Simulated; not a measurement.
# Br3PbCs, r2SCAN50: a self-consistent calculation at fixed positions

Program: an electronic-structure code (development build), plane waves with its own PAW datasets. The cell is strained, with displaced atoms. It was generated, and needn't be a real material.

## Input

Lengths are in Å, energies in eV and positions fractional. Keys for the starting density, mixing and convergence are left out.

```yaml
crystal:
  lattice:
    - [5.791663, -0.001256, -0.088596]
    - [-0.001256, 5.986095, -0.152473]
    - [-0.088596, -0.152473, 5.928043]
  atoms:
    - { symbol: Br, position: [0.021699, 0.526892, 0.5299] }
    - { symbol: Br, position: [0.445453, 0.957146, 0.524385] }
    - { symbol: Br, position: [0.517753, 0.5263, 0.998654] }
    - { symbol: Pb, position: [0.536608, 0.564323, 0.521459] }
    - { symbol: Cs, position: [0.020903, 0.019906, 0.020377] }
kpoints:
  mp_grid: { grid: [2, 2, 2], shift: [0, 0, 0] }
magnetization:
  spin_polarized: false
scf:
  occupations: { method: fermi_dirac }
hamiltonian:
  pseudopotentials: { kind: paw }
  xc: r2scan50
basis:
  ecutwfc: 500
```

## Result

The hybrid ran on the mesh above. Its free energy and density were then corrected to a 3×3×3 mesh, by adding the change that an r2SCAN run showed between the two meshes.

- Free energy: -25984.4105 eV per cell, -5196.8821 eV per atom (its zero depends on the PAW datasets)
- Valence electrons: 44
- k-points at the start of the run: 8
- Spin: not polarised

Electrons near each atom are the smooth valence density's integral over a sphere (radii in Å: Br 1.40, Pb 1.40, Cs 1.40). The spheres may overlap, only waves up to 11 Å⁻¹ are summed, and the values aren't ionic charges.

| Atom | Electrons |
|---|---|
| Br 1 | 6.15 |
| Br 2 | 6.24 |
| Br 3 | 6.12 |
| Pb 4 | 11.99 |
| Cs 5 | 6.66 |

Long-wave Fourier components of the smooth valence density, as its integral over the cell times exp(-iG·r), in electrons:

| h k l | d, Å | Re | Im |
|---|---|---|---|
| 0 1 0 | 5.980 | -10.0 | 7.09 |
| 0 0 1 | 5.920 | -10.5 | 2.69 |
| 1 0 0 | 5.790 | -10.1 | -0.28 |
| 0 1 -1 | 4.319 | 10.4 | -3.58 |
| 1 0 -1 | 4.203 | 9.44 | 1.50 |
| 1 -1 0 | 4.163 | 9.78 | 1.34 |
| 1 1 0 | 4.156 | 8.85 | -9.38 |
| 0 1 1 | 4.104 | 8.21 | -7.41 |
| 1 0 1 | 4.078 | 9.21 | -1.92 |
| 1 1 -1 | 3.497 | 6.20 | 4.65 |
| 1 -1 1 | 3.428 | 6.09 | -1.43 |
| 1 -1 -1 | 3.383 | 6.16 | -0.30 |
| 1 1 1 | 3.314 | 6.72 | 3.30 |
| 0 2 0 | 2.990 | 15.9 | -6.34 |

This state isn't known to be the ground state.
